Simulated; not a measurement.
# C3H6, PBE0: a self-consistent calculation at fixed positions

Program: an electronic-structure code (development build), plane waves with its own PAW datasets. The cell is a crystal's, with a point defect. It was generated, and needn't be a real material. It carries a charge of +1 e.

## Input

Lengths are in Å, energies in eV and positions fractional. Keys for the starting density, mixing and convergence are left out.

```yaml
crystal:
  lattice:
    - [3.695813, 3.130974, -0.031961]
    - [3.721053, -3.158965, 0.085575]
    - [0.780092, 0.069819, -4.078271]
  atoms:
    - { symbol: C, position: [0.093819, 0.058025, 0.910977] }
    - { symbol: C, position: [0.926149, 0.912883, 0.084355] }
    - { symbol: C, position: [0.718988, 0.732569, 0.283461] }
    - { symbol: H, position: [0.276565, 0.270004, 0.440799] }
    - { symbol: H, position: [0.729434, 0.74613, 0.55318] }
    - { symbol: H, position: [0.490018, 0.223111, 0.768881] }
    - { symbol: H, position: [0.783197, 0.509205, 0.227237] }
    - { symbol: H, position: [0.513646, 0.781952, 0.227366] }
    - { symbol: H, position: [0.215624, 0.484991, 0.760721] }
kpoints:
  mp_grid: { grid: [2, 2, 3], shift: [0, 0, 0] }
magnetization:
  spin_polarized: false
scf:
  occupations: { method: fermi_dirac }
hamiltonian:
  pseudopotentials: { kind: paw }
  xc: pbe0
total_charge: 1
basis:
  ecutwfc: 420
```

## Result

The hybrid ran on the mesh above. Its free energy and density were then corrected to a 4×4×5 mesh, by adding the change that a PBE run showed between the two meshes.

- Free energy: -835.4239 eV per cell, -92.8249 eV per atom (its zero depends on the PAW datasets)
- Valence electrons: 17
- k-points at the start of the run: 8
- Spin: not polarised

Electrons near each atom are the smooth valence density's integral over a sphere (radii in Å: C 1.06, H 0.66). The spheres may overlap, only waves up to 11 Å⁻¹ are summed, and the values aren't ionic charges.

| Atom | Electrons |
|---|---|
| C 1 | 3.92 |
| C 2 | 4.25 |
| C 3 | 4.52 |
| H 4 | 0.30 |
| H 5 | 0.79 |
| H 6 | 0.30 |
| H 7 | 0.81 |
| H 8 | 0.92 |
| H 9 | 0.32 |

Long-wave Fourier components of the smooth valence density, as the integral over the cell of the density times exp(-iG·r), in electrons:

| h k l | d, Å | Re | Im |
|---|---|---|---|
| 0 1 0 | 4.796 | 4.03 | 4.01 |
| 1 0 0 | 4.729 | 3.45 | 3.07 |
| 0 0 1 | 4.082 | 3.34 | -3.06 |
| 1 1 0 | 3.647 | -1.48 | -1.24 |
| 1 0 1 | 3.338 | 8.56 | -0.26 |
| 0 1 1 | 3.259 | 8.24 | 0.25 |
| 1 -1 0 | 3.143 | 8.01 | -0.45 |
| 1 1 1 | 3.003 | 2.74 | 2.43 |
| 0 1 -1 | 2.977 | -0.59 | -0.90 |
| 1 0 -1 | 2.890 | -0.80 | -1.41 |
| 1 -1 1 | 2.535 | 2.06 | -2.22 |
| 1 1 -1 | 2.504 | 3.74 | -1.83 |
| 1 -1 -1 | 2.448 | 1.39 | 1.00 |
| 0 2 0 | 2.398 | -0.42 | 0.18 |

This state isn't known to be the ground state.
